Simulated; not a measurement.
# O2Hg, PBEsol: a self-consistent calculation at fixed positions

Program: an electronic-structure code (development build), plane waves with its own PAW datasets. The system is an isolated atom, molecule or cluster in a periodic box.

## Input

Lengths are in Å, energies in eV and positions fractional. Keys for the starting density, mixing and convergence are left out.

```yaml
crystal:
  lattice:
    - [11.095426, 0.0, 0.0]
    - [0.0, 11.095426, 0.0]
    - [0.0, 0.0, 11.095426]
  atoms:
    - { symbol: O, position: [0.5, 0.5, 0.323834643] }
    - { symbol: O, position: [0.5, 0.5, 0.676165357] }
    - { symbol: Hg, position: [0.5, 0.5, 0.5] }
kpoints:
  mp_grid: { grid: [1, 1, 1], shift: [0.0, 0.0, 0.0] }
magnetization:
  spin_polarized: false
scf:
  occupations: { method: fermi_dirac }
  lower_state_search: "off"
hamiltonian:
  pseudopotentials: { kind: paw }
  xc: pbesol
basis:
  ecutwfc: 420
```

## Result

- Free energy: -14781.3464 eV per cell, -4927.1155 eV per atom (its zero depends on the PAW datasets)
- Energy extrapolated to zero smearing: -14781.2076 eV per cell
- Valence electrons: 32
- k-points at the start of the run: 1
- Spin: not polarised

Electrons near each atom are the smooth valence density's integral over a sphere (radii in Å: O 0.95, Hg 1.40). The spheres may overlap, only waves up to 11 Å⁻¹ are summed, and the values aren't ionic charges.

| Atom | Electrons |
|---|---|
| O 1 | 5.33 |
| O 2 | 5.33 |
| Hg 3 | 18.78 |

Long-wave Fourier components of the smooth valence density, as its integral over the cell times exp(-iG·r), in electrons:

| h k l | d, Å | Re | Im |
|---|---|---|---|
| 0 0 1 | 11.095 | -24.2 | 0.00 |
| 0 1 0 | 11.095 | -30.9 | 0.00 |
| 1 0 0 | 11.095 | -30.9 | 0.00 |
| 0 1 1 | 7.846 | 23.4 | 0.00 |
| 0 1 -1 | 7.846 | 23.4 | 0.00 |
| 1 0 1 | 7.846 | 23.4 | 0.00 |
| 1 0 -1 | 7.846 | 23.4 | 0.00 |
| 1 1 0 | 7.846 | 29.9 | 0.00 |
| 1 -1 0 | 7.846 | 29.9 | 0.00 |
| 1 1 1 | 6.406 | -22.6 | 0.00 |
| 1 1 -1 | 6.406 | -22.6 | 0.00 |
| 1 -1 1 | 6.406 | -22.6 | 0.00 |
| 1 -1 -1 | 6.406 | -22.6 | 0.00 |
| 0 0 2 | 5.548 | 10.1 | 0.00 |

This state isn't known to be the ground state.
